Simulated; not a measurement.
# Sb2Be2Na2Si3Ir3Pt3, PBE: a self-consistent calculation at fixed positions

Program: an electronic-structure code (development build), plane waves with its own PAW datasets. The cell is a stack of two films. It was generated, and needn't be a real material.

## Input

Lengths are in Å, energies in eV and positions fractional. Keys for the starting density, mixing and convergence are left out.

```yaml
crystal:
  lattice:
    - [4.058038, 0.004967, -0.01158]
    - [-2.03332, -3.6265, 0.004204]
    - [-0.056326, 0.008905, 20.252038]
  atoms:
    - { symbol: Sb, position: [0.408336, 0.96339, 0.177679] }
    - { symbol: Sb, position: [0.06558, 0.332768, 0.416813] }
    - { symbol: Be, position: [0.373621, 0.945702, 0.412963] }
    - { symbol: Be, position: [0.045029, 0.32297, 0.181416] }
    - { symbol: Na, position: [0.742189, 0.655074, 0.063612] }
    - { symbol: Na, position: [0.745508, 0.669028, 0.298807] }
    - { symbol: Si, position: [0.800405, 0.542299, 0.606126] }
    - { symbol: Si, position: [0.149173, 0.263411, 0.774261] }
    - { symbol: Si, position: [0.423624, 0.877608, 0.93665] }
    - { symbol: Ir, position: [0.171192, 0.269128, 0.519354] }
    - { symbol: Ir, position: [0.471824, 0.911164, 0.685817] }
    - { symbol: Ir, position: [0.834463, 0.59765, 0.856179] }
    - { symbol: Pt, position: [0.462593, 0.895476, 0.568934] }
    - { symbol: Pt, position: [0.82442, 0.599564, 0.725314] }
    - { symbol: Pt, position: [0.1109, 0.244738, 0.903192] }
kpoints:
  mp_grid: { grid: [5, 5, 1], shift: [0.5, 0.5, 0.0] }
magnetization:
  spin_polarized: false
scf:
  occupations: { method: fermi_dirac }
  lower_state_search: "off"
hamiltonian:
  pseudopotentials: { kind: paw }
  xc: pbe
basis:
  ecutwfc: 420
```

## Result

- Free energy: -91405.6429 eV per cell, -6093.7095 eV per atom (its zero depends on the PAW datasets)
- Energy extrapolated to zero smearing: -91405.4681 eV per cell
- Valence electrons: 169
- k-points at the start of the run: 13
- Spin: not polarised

Electrons near each atom are the smooth valence density's integral over a sphere (radii in Å: Sb 1.40, Be 1.31, Na 1.40, Si 1.40, Ir 1.40, Pt 1.40). The spheres may overlap, only waves up to 11 Å⁻¹ are summed, and the values aren't ionic charges.

| Atom | Electrons |
|---|---|
| Sb 1 | 13.33 |
| Sb 2 | 13.80 |
| Be 3 | 1.92 |
| Be 4 | 1.92 |
| Na 5 | 8.18 |
| Na 6 | 8.21 |
| Si 7 | 3.59 |
| Si 8 | 3.30 |
| Si 9 | 3.40 |
| Ir 10 | 16.40 |
| Ir 11 | 16.26 |
| Ir 12 | 16.07 |
| Pt 13 | 17.45 |
| Pt 14 | 17.46 |
| Pt 15 | 17.35 |

Long-wave Fourier components of the smooth valence density, as its integral over the cell times exp(-iG·r), in electrons:

| h k l | d, Å | Re | Im |
|---|---|---|---|
| 0 0 1 | 20.252 | -17.7 | 38.2 |
| 0 0 2 | 10.126 | -1.57 | -1.77 |
| 0 0 3 | 6.751 | -18.8 | 11.8 |
| 0 0 4 | 5.063 | -10.0 | 14.4 |
| 0 0 5 | 4.050 | -27.5 | 9.29 |
| 0 1 0 | 3.624 | -3.47 | 8.80 |
| 0 1 -1 | 3.568 | -1.27 | 13.4 |
| 0 1 1 | 3.567 | -14.3 | 0.47 |
| 1 -1 0 | 3.545 | -1.02 | 1.56 |
| 1 0 0 | 3.537 | 3.42 | 1.21 |
| 1 -1 -1 | 3.494 | 5.38 | -16.3 |
| 1 -1 1 | 3.489 | 18.5 | -24.7 |
| 1 0 -1 | 3.488 | 14.8 | 10.7 |
| 1 0 1 | 3.481 | 0.53 | 19.3 |

This state isn't known to be the ground state.
